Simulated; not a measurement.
# Cd2O8C4, a composed functional: a self-consistent calculation at fixed positions

Program: an electronic-structure code (development build), plane waves with its own PAW datasets. The cell matches entry 2012182 of the Crystallography Open Database, at 1.024 times its volume per atom.

## Input

Lengths are in Å, energies in eV and positions fractional. Keys for the starting density, mixing and convergence are left out.

```yaml
crystal:
  lattice:
    - [5.872568, 0.0, 0.0]
    - [0.0, 5.29398, 0.0]
    - [-2.377916, 0.0, 5.376212]
  atoms:
    - { symbol: Cd, position: [0.0, 0.0, 0.0] }
    - { symbol: Cd, position: [0.5, 0.5, 0.5] }
    - { symbol: O, position: [0.8893, 0.2305, 0.2625] }
    - { symbol: O, position: [0.6107, 0.7305, 0.2375] }
    - { symbol: O, position: [0.1107, 0.7695, 0.7375] }
    - { symbol: O, position: [0.3893, 0.2695, 0.7625] }
    - { symbol: O, position: [0.8214, 0.1954, 0.6104] }
    - { symbol: O, position: [0.6786, 0.6954, 0.8896] }
    - { symbol: O, position: [0.1786, 0.8046, 0.3896] }
    - { symbol: O, position: [0.3214, 0.3046, 0.1104] }
    - { symbol: C, position: [0.9168, 0.1218, 0.4619] }
    - { symbol: C, position: [0.5832, 0.6218, 0.0381] }
    - { symbol: C, position: [0.0832, 0.8782, 0.5381] }
    - { symbol: C, position: [0.4168, 0.3782, 0.9619] }
kpoints:
  mp_grid: { grid: [4, 4, 4], shift: [0.5, 0.5, 0.5] }
magnetization:
  spin_polarized: false
scf:
  occupations: { method: fermi_dirac, width: 0.0369 }
  lower_state_search: "off"
hamiltonian:
  pseudopotentials: { kind: paw }
  xc: { exchange: r2scan, correlation: pbesol }
basis:
  ecutwfc: 500
```

## Result

- Free energy: -22120.4482 eV per cell, -1580.0320 eV per atom (its zero depends on the PAW datasets)
- Energy extrapolated to zero smearing: -22120.4482 eV per cell
- Valence electrons: 104
- k-points at the start of the run: 16
- Spin: not polarised

Electrons near each atom are the smooth valence density's integral over a sphere (radii in Å: Cd 1.40, O 0.95, C 1.06). The spheres may overlap, only waves up to 11 Å⁻¹ are summed, and the values aren't ionic charges.

| Atom | Electrons |
|---|---|
| Cd 1 | 18.58 |
| Cd 2 | 18.58 |
| O 3 | 6.00 |
| O 4 | 6.00 |
| O 5 | 6.00 |
| O 6 | 6.00 |
| O 7 | 5.98 |
| O 8 | 5.98 |
| O 9 | 5.98 |
| O 10 | 5.98 |
| C 11 | 5.50 |
| C 12 | 5.50 |
| C 13 | 5.50 |
| C 14 | 5.50 |

Long-wave Fourier components of the smooth valence density, as its integral over the cell times exp(-iG·r), in electrons:

| h k l | d, Å | Re | Im |
|---|---|---|---|
| 1 0 -1 | 4.924 | 12.1 | 0.00 |
| 0 1 1 | 3.772 | 17.9 | 0.00 |
| 0 1 -1 | 3.772 | 17.9 | 0.00 |
| 1 1 0 | 3.770 | 41.7 | 0.00 |
| 1 -1 0 | 3.770 | 41.7 | 0.00 |
| 1 1 -1 | 3.605 | -5.89 | 0.00 |
| 1 -1 -1 | 3.605 | 5.89 | 0.00 |
| 1 0 1 | 3.206 | 15.4 | 0.00 |
| 1 1 1 | 2.742 | -23.8 | 0.00 |
| 1 -1 1 | 2.742 | 23.8 | 0.00 |
| 0 0 2 | 2.688 | 17.8 | 0.00 |
| 2 0 0 | 2.685 | 21.5 | 0.00 |
| 0 2 0 | 2.647 | -3.10 | 0.00 |
| 1 1 -2 | 2.559 | 23.3 | 0.00 |

This state isn't known to be the ground state.
